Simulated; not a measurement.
# La2Cu4, PBE with spin-orbit coupling: a self-consistent calculation at fixed positions

Program: an electronic-structure code (development build), plane waves with its own PAW datasets. The cell matches entry 1524225 of the Crystallography Open Database, at 1.044 times its volume per atom.

## Input

Lengths are in Å, energies in eV and positions fractional. Keys for the starting density, mixing and convergence are left out.

```yaml
crystal:
  lattice:
    - [0.0, 7.635672, 0.0]
    - [-2.204229, 3.817836, 3.874775]
    - [2.204229, 3.817836, 3.874775]
  atoms:
    - { symbol: La, position: [0.0, 0.0, 0.0] }
    - { symbol: La, position: [0.5, 0.5, 0.5] }
    - { symbol: Cu, position: [0.08335, 0.25005, 0.24995], spin: 1, spin_axis: [0.37555, 0.65048, 0.66018] }
    - { symbol: Cu, position: [0.58335, 0.75005, 0.74995], spin: 1, spin_axis: [0.37555, 0.65048, 0.66018] }
    - { symbol: Cu, position: [0.41665, 0.25005, 0.24995], spin: 1, spin_axis: [0.37555, 0.65048, 0.66018] }
    - { symbol: Cu, position: [0.91665, 0.75005, 0.74995], spin: 1, spin_axis: [0.37555, 0.65048, 0.66018] }
kpoints:
  mp_grid: { grid: [4, 5, 5], shift: [0.0, 0.0, 0.0] }
magnetization:
  noncollinear: true
  spin_orbit: true
scf:
  occupations: { method: fermi_dirac, width: 0.0203 }
hamiltonian:
  pseudopotentials: { kind: paw_fr }
  xc: pbe
basis:
  ecutwfc: 420
```

## Result

- Free energy: -39014.3112 eV per cell, -6502.3852 eV per atom (its zero depends on the PAW datasets)
- Energy extrapolated to zero smearing: -39014.3097 eV per cell
- Valence electrons: 98
- k-points at the start of the run: 100
- Spin: spinor wavefunctions, with every site's spin moment under 0.01 μB

Electrons near each atom are the smooth valence density's integral over a sphere (radii in Å: La 1.40, Cu 1.40). The spheres may overlap, only waves up to 11 Å⁻¹ are summed, and the values aren't ionic charges.

| Atom | Electrons |
|---|---|
| La 1 | 8.28 |
| La 2 | 8.28 |
| Cu 3 | 18.48 |
| Cu 4 | 18.48 |
| Cu 5 | 18.48 |
| Cu 6 | 18.48 |

Long-wave Fourier components of the smooth valence density, as its integral over the cell times exp(-iG·r), in electrons:

| h k l | d, Å | Re | Im |
|---|---|---|---|
| 0 1 1 | 3.875 | -52.9 | 0.00 |
| 1 1 0 | 3.818 | -20.8 | 0.01 |
| 1 0 1 | 3.818 | -20.8 | -0.01 |
| 2 1 1 | 3.818 | -20.7 | 0.00 |
| 1 0 -1 | 2.720 | 34.4 | -0.01 |
| 1 2 1 | 2.720 | 34.3 | -0.01 |
| 1 -1 0 | 2.720 | 34.4 | 0.01 |
| 1 1 2 | 2.720 | 34.3 | 0.01 |
| 2 0 0 | 2.720 | 34.4 | 0.00 |
| 2 2 2 | 2.720 | 34.3 | 0.00 |
| 0 1 -1 | 2.204 | 52.6 | -0.03 |
| 3 2 1 | 2.204 | 52.6 | -0.02 |
| 3 1 2 | 2.204 | 52.6 | 0.02 |
| 0 2 2 | 1.937 | 46.7 | 0.00 |

This state isn't known to be the ground state.
